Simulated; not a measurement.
# Ti2YbSi2, r2SCANh: a self-consistent calculation at fixed positions

Program: an electronic-structure code (development build), plane waves with its own PAW datasets. The cell is a known structure type with other elements put in, at an estimated volume. It was generated, and needn't be a real material.

## Input

Lengths are in Å, energies in eV and positions fractional. Keys for the starting density, mixing and convergence are left out.

```yaml
crystal:
  lattice:
    - [0.0, 4.103873, 0.0]
    - [4.103873, 0.0, 0.0]
    - [2.051937, 2.051937, -4.943713]
  atoms:
    - { symbol: Ti, position: [0.75, 0.25, 0.5] }
    - { symbol: Ti, position: [0.25, 0.75, 0.5] }
    - { symbol: Yb, position: [0.0, 0.0, 0.0] }
    - { symbol: Si, position: [0.375, 0.375, 0.25] }
    - { symbol: Si, position: [0.625, 0.625, 0.75] }
kpoints:
  mp_grid: { grid: [3, 3, 2], shift: [0, 0, 0] }
magnetization:
  spin_polarized: false
scf:
  occupations: { method: fermi_dirac }
hamiltonian:
  pseudopotentials: { kind: paw }
  xc: r2scanh
basis:
  ecutwfc: 500
```

## Result

The hybrid ran on the mesh above. Its free energy and density were then corrected to a 5×5×4 mesh, by adding the change that an r2SCAN run showed between the two meshes.

- Free energy: -20090.8250 eV per cell, -4018.1650 eV per atom (its zero depends on the PAW datasets)
- Valence electrons: 56
- k-points at the start of the run: 8
- Spin: not polarised

Electrons near each atom are the smooth valence density's integral over a sphere (radii in Å: Ti 1.40, Yb 1.40, Si 1.40). The spheres may overlap, only waves up to 11 Å⁻¹ are summed, and the values aren't ionic charges.

| Atom | Electrons |
|---|---|
| Ti 1 | 11.33 |
| Ti 2 | 11.33 |
| Yb 3 | 22.11 |
| Si 4 | 3.93 |
| Si 5 | 3.93 |

Long-wave Fourier components of the smooth valence density, as its integral over the cell times exp(-iG·r), in electrons:

| h k l | d, Å | Re | Im |
|---|---|---|---|
| 0 0 1 | 4.944 | 0.73 | 0.00 |
| 0 1 0 | 3.790 | 15.9 | 0.00 |
| 0 1 1 | 3.790 | 15.9 | 0.00 |
| 1 0 0 | 3.790 | 15.9 | 0.00 |
| 1 0 1 | 3.790 | 15.9 | 0.00 |
| 1 1 1 | 2.902 | 4.14 | 0.00 |
| 1 -1 0 | 2.902 | 4.14 | 0.00 |
| 0 1 2 | 2.570 | 15.9 | 0.00 |
| 0 1 -1 | 2.570 | 15.9 | 0.00 |
| 1 0 2 | 2.570 | 15.9 | 0.00 |
| 1 0 -1 | 2.570 | 15.9 | 0.00 |
| 1 1 0 | 2.503 | 26.9 | 0.00 |
| 1 1 2 | 2.503 | 26.9 | 0.00 |
| 1 -1 1 | 2.503 | 26.9 | 0.00 |

This state isn't known to be the ground state.
